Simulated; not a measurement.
# Rb2Fe4S6, r2SCAN: a self-consistent calculation at fixed positions

Program: an electronic-structure code (development build), plane waves with its own PAW datasets. The cell matches entry 9013452 of the Crystallography Open Database, at 0.980 times its volume per atom.

## Input

Lengths are in Å, energies in eV and positions fractional. Keys for the starting density, mixing and convergence are left out.

```yaml
crystal:
  lattice:
    - [4.579747, 5.584439, 0.0]
    - [4.579747, -5.584439, 0.0]
    - [0.0, 0.0, -5.409151]
  atoms:
    - { symbol: Rb, position: [0.6687, 0.3313, 0.75] }
    - { symbol: Rb, position: [0.3313, 0.6687, 0.25] }
    - { symbol: Fe, position: [0.8523, 0.8523, 0.0] }
    - { symbol: Fe, position: [0.1477, 0.1477, 0.5] }
    - { symbol: Fe, position: [0.1477, 0.1477, 0.0] }
    - { symbol: Fe, position: [0.8523, 0.8523, 0.5] }
    - { symbol: S, position: [0.1151, 0.8849, 0.75] }
    - { symbol: S, position: [0.8849, 0.1151, 0.25] }
    - { symbol: S, position: [0.6158, 0.8354, 0.75] }
    - { symbol: S, position: [0.3842, 0.1646, 0.25] }
    - { symbol: S, position: [0.8354, 0.6158, 0.25] }
    - { symbol: S, position: [0.1646, 0.3842, 0.75] }
kpoints:
  mp_grid: { grid: [3, 3, 4], shift: [0.0, 0.0, 0.5] }
magnetization:
  spin_polarized: false
scf:
  occupations: { method: fermi_dirac, width: 0.0254 }
  lower_state_search: "off"
hamiltonian:
  pseudopotentials: { kind: paw }
  xc: r2scan
basis:
  ecutwfc: 500
```

## Result

- Free energy: -29940.9192 eV per cell, -2495.0766 eV per atom (its zero depends on the PAW datasets)
- Energy extrapolated to zero smearing: -29940.9108 eV per cell
- Valence electrons: 118
- k-points at the start of the run: 8
- Spin: not polarised

Electrons near each atom are the smooth valence density's integral over a sphere (radii in Å: Rb 1.40, Fe 1.40, S 1.32). The spheres may overlap, only waves up to 11 Å⁻¹ are summed, and the values aren't ionic charges.

| Atom | Electrons |
|---|---|
| Rb 1 | 7.45 |
| Rb 2 | 7.45 |
| Fe 3 | 16.12 |
| Fe 4 | 16.12 |
| Fe 5 | 16.12 |
| Fe 6 | 16.12 |
| S 7 | 5.45 |
| S 8 | 5.45 |
| S 9 | 5.43 |
| S 10 | 5.43 |
| S 11 | 5.43 |
| S 12 | 5.43 |

Long-wave Fourier components of the smooth valence density, as the integral over the cell of the density times exp(-iG·r), in electrons:

| h k l | d, Å | Re | Im |
|---|---|---|---|
| 0 1 0 | 7.082 | 33.6 | 0.00 |
| 1 0 0 | 7.082 | 33.6 | 0.00 |
| 1 -1 0 | 5.584 | 54.9 | 0.00 |
| 1 1 0 | 4.580 | -11.0 | 0.00 |
| 0 1 1 | 4.299 | 3.40 | 0.00 |
| 0 1 -1 | 4.299 | -3.40 | 0.00 |
| 1 0 1 | 4.299 | -3.40 | 0.00 |
| 1 0 -1 | 4.299 | 3.40 | 0.00 |
| 1 -1 1 | 3.885 | 1.99 | 0.00 |
| 1 -1 -1 | 3.885 | -1.99 | 0.00 |
| 0 2 0 | 3.541 | -20.8 | 0.00 |
| 2 0 0 | 3.541 | -20.8 | 0.00 |
| 1 -2 0 | 3.449 | 36.4 | 0.00 |
| 2 -1 0 | 3.449 | 36.4 | 0.00 |

This state isn't known to be the ground state. Spin polarisation was switched off, and a magnetic state may lie much lower.
